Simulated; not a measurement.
# SiAs2Ta2, a composed functional: a self-consistent calculation at fixed positions

Program: an electronic-structure code (development build), plane waves with its own PAW datasets. The cell is a crystal's, with a point defect. It was generated, and needn't be a real material.

## Input

Lengths are in Å, energies in eV and positions fractional. Keys for the starting density, mixing and convergence are left out.

```yaml
crystal:
  lattice:
    - [3.603409, 0.046214, 0.116672]
    - [0.046214, 3.389594, -0.115865]
    - [0.261987, -0.260174, 7.577061]
  atoms:
    - { symbol: Si, position: [0.499782, 0.543376, 0.978162] }
    - { symbol: As, position: [0.503429, 0.003385, 0.54122] }
    - { symbol: As, position: [0.042871, 0.5373, 0.38373] }
    - { symbol: Ta, position: [0.485894, 0.965063, 0.232429] }
    - { symbol: Ta, position: [0.12529, 0.44912, 0.70252] }
kpoints:
  mp_grid: { grid: [5, 5, 3], shift: [0.5, 0.0, 0.0] }
magnetization:
  spin_polarized: false
scf:
  occupations: { method: fermi_dirac }
  lower_state_search: "off"
hamiltonian:
  pseudopotentials: { kind: paw }
  xc:
    exchange: { pbe: { weight: 1.0, kappa: 0.711, mu: 0.2062 } }
    correlation: pbe
basis:
  ecutwfc: 420
```

## Result

- Free energy: -30147.2813 eV per cell, -6029.4563 eV per atom (its zero depends on the PAW datasets)
- Energy extrapolated to zero smearing: -30147.2223 eV per cell
- Valence electrons: 60
- k-points at the start of the run: 38
- Spin: not polarised

Electrons near each atom are the smooth valence density's integral over a sphere (radii in Å: Si 1.40, As 1.40, Ta 1.40). The spheres may overlap, only waves up to 11 Å⁻¹ are summed, and the values aren't ionic charges.

| Atom | Electrons |
|---|---|
| Si 1 | 3.45 |
| As 2 | 14.84 |
| As 3 | 14.59 |
| Ta 4 | 11.55 |
| Ta 5 | 11.41 |

Long-wave Fourier components of the smooth valence density, as its integral over the cell times exp(-iG·r), in electrons:

| h k l | d, Å | Re | Im |
|---|---|---|---|
| 0 0 1 | 7.551 | -22.6 | -5.72 |
| 0 0 2 | 3.775 | -1.87 | -0.27 |
| 1 0 0 | 3.596 | -4.51 | -9.15 |
| 0 1 0 | 3.382 | -0.94 | 2.02 |
| 1 0 1 | 3.336 | 1.32 | 5.80 |
| 0 1 -1 | 3.171 | -6.32 | 3.50 |
| 1 0 -1 | 3.164 | -3.05 | 1.27 |
| 0 1 1 | 3.010 | 4.12 | -3.71 |
| 1 0 2 | 2.697 | -5.30 | 16.1 |
| 0 1 -2 | 2.611 | 8.45 | 12.1 |
| 1 0 -2 | 2.519 | -5.33 | -8.39 |
| 0 0 3 | 2.517 | 1.89 | 0.96 |
| 1 1 0 | 2.502 | -25.5 | 5.23 |
| 0 1 2 | 2.436 | 2.65 | -10.5 |

This state isn't known to be the ground state.
